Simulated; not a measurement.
# YGe2Rh2, a composed functional: a self-consistent calculation at fixed positions

Program: an electronic-structure code (development build), plane waves with its own PAW datasets. The cell is strained, with displaced atoms. It was generated, and needn't be a real material.

## Input

Lengths are in Å, energies in eV and positions fractional. Keys for the starting density, mixing and convergence are left out.

```yaml
crystal:
  lattice:
    - [0.018369, 4.151593, -0.002055]
    - [4.167681, 0.018369, 0.01703]
    - [2.071842, 2.087537, -5.213131]
  atoms:
    - { symbol: "Y", position: [0.968253, 0.047176, 0.977653] }
    - { symbol: Ge, position: [0.34102, 0.349494, 0.229992] }
    - { symbol: Ge, position: [0.652733, 0.604176, 0.752444] }
    - { symbol: Rh, position: [0.777113, 0.254381, 0.466696] }
    - { symbol: Rh, position: [0.236506, 0.735133, 0.50966] }
kpoints:
  mp_grid: { grid: [5, 5, 4], shift: [0.5, 0.0, 0.5] }
magnetization:
  spin_polarized: false
scf:
  occupations: { method: fermi_dirac }
  lower_state_search: "off"
hamiltonian:
  pseudopotentials: { kind: paw }
  xc: { exchange: r2scan, correlation: pbesol }
basis:
  ecutwfc: 500
```

## Result

- Free energy: -25333.4042 eV per cell, -5066.6808 eV per atom (its zero depends on the PAW datasets)
- Energy extrapolated to zero smearing: -25333.3680 eV per cell
- Valence electrons: 73
- k-points at the start of the run: 50
- Spin: not polarised

Electrons near each atom are the smooth valence density's integral over a sphere (radii in Å: Y 1.40, Ge 1.40, Rh 1.40). The spheres may overlap, only waves up to 11 Å⁻¹ are summed, and the values aren't ionic charges.

| Atom | Electrons |
|---|---|
| Y 1 | 8.76 |
| Ge 2 | 13.50 |
| Ge 3 | 13.45 |
| Rh 4 | 16.50 |
| Rh 5 | 16.46 |

Long-wave Fourier components of the smooth valence density, as its integral over the cell times exp(-iG·r), in electrons:

| h k l | d, Å | Re | Im |
|---|---|---|---|
| 0 0 1 | 5.221 | -18.8 | -0.89 |
| 0 1 0 | 3.881 | -10.3 | -4.27 |
| 0 1 1 | 3.860 | -11.8 | -4.63 |
| 1 0 1 | 3.859 | -12.5 | 0.83 |
| 1 0 0 | 3.856 | -2.41 | 0.98 |
| 1 1 1 | 2.954 | 1.92 | 2.91 |
| 1 -1 0 | 2.928 | 2.06 | 1.64 |
| 0 1 -1 | 2.682 | 19.9 | -1.00 |
| 1 0 2 | 2.668 | 8.98 | 2.81 |
| 1 0 -1 | 2.666 | 13.7 | 0.37 |
| 0 1 2 | 2.661 | 18.7 | 3.31 |
| 0 0 2 | 2.610 | 4.42 | 1.94 |
| 1 1 0 | 2.577 | 18.9 | -1.21 |
| 1 1 2 | 2.566 | 28.2 | 4.96 |

This state isn't known to be the ground state.
